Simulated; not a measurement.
# Ir3LuB2, r2SCAN with spin-orbit coupling: a self-consistent calculation at fixed positions

Program: an electronic-structure code (development build), plane waves with its own PAW datasets. The cell is a known structure type with other elements put in, at an estimated volume. It was generated, and needn't be a real material.

## Input

Lengths are in Å, energies in eV and positions fractional. Keys for the starting density, mixing and convergence are left out.

```yaml
crystal:
  lattice:
    - [2.755916, 4.773385, 0.0]
    - [-2.755916, 4.773385, 0.0]
    - [0.0, 0.0, 3.056387]
  atoms:
    - { symbol: Ir, position: [0.5, 0.5, 0.5] }
    - { symbol: Ir, position: [0.5, 0.0, 0.5] }
    - { symbol: Ir, position: [0.0, 0.5, 0.5] }
    - { symbol: Lu, position: [0.0, 0.0, 0.0] }
    - { symbol: B, position: [0.3333, 0.3334, 0.0] }
    - { symbol: B, position: [0.6666, 0.6667, 0.0] }
kpoints:
  mp_grid: { grid: [4, 4, 6], shift: [0.0, 0.0, 0.0] }
magnetization:
  noncollinear: true
  spin_orbit: true
scf:
  occupations: { method: fermi_dirac }
hamiltonian:
  pseudopotentials: { kind: paw_fr }
  xc: r2scan
basis:
  ecutwfc: 500
```

## Result

- Free energy: -50807.9904 eV per cell, -8467.9984 eV per atom (its zero depends on the PAW datasets)
- Energy extrapolated to zero smearing: -50807.9563 eV per cell
- Valence electrons: 82
- k-points at the start of the run: 28
- Spin: spinor wavefunctions, with every site's spin moment under 0.01 μB

Electrons near each atom are the smooth valence density's integral over a sphere (radii in Å: Ir 1.40, Lu 1.40, B 1.15). The spheres may overlap, only waves up to 11 Å⁻¹ are summed, and the values aren't ionic charges.

| Atom | Electrons |
|---|---|
| Ir 1 | 16.36 |
| Ir 2 | 16.36 |
| Ir 3 | 16.36 |
| Lu 4 | 22.85 |
| B 5 | 3.19 |
| B 6 | 3.19 |

Long-wave Fourier components of the smooth valence density, as the integral over the cell of the density times exp(-iG·r), in electrons:

| h k l | d, Å | Re | Im |
|---|---|---|---|
| 0 1 0 | 4.773 | 5.25 | 0.00 |
| 1 0 0 | 4.773 | 5.25 | 0.00 |
| 1 1 0 | 4.773 | 5.25 | 0.00 |
| 0 0 1 | 3.056 | -10.3 | 0.00 |
| 1 -1 0 | 2.756 | 9.30 | 0.00 |
| 1 2 0 | 2.756 | 9.30 | 0.00 |
| 2 1 0 | 2.756 | 9.30 | 0.00 |
| 0 1 1 | 2.574 | 22.9 | 0.00 |
| 0 1 -1 | 2.574 | 22.9 | 0.00 |
| 1 0 1 | 2.574 | 22.9 | 0.00 |
| 1 0 -1 | 2.574 | 22.9 | 0.00 |
| 1 1 1 | 2.574 | 22.9 | 0.00 |
| 1 1 -1 | 2.574 | 22.9 | 0.00 |
| 0 2 0 | 2.387 | 36.4 | 0.00 |

This state isn't known to be the ground state.
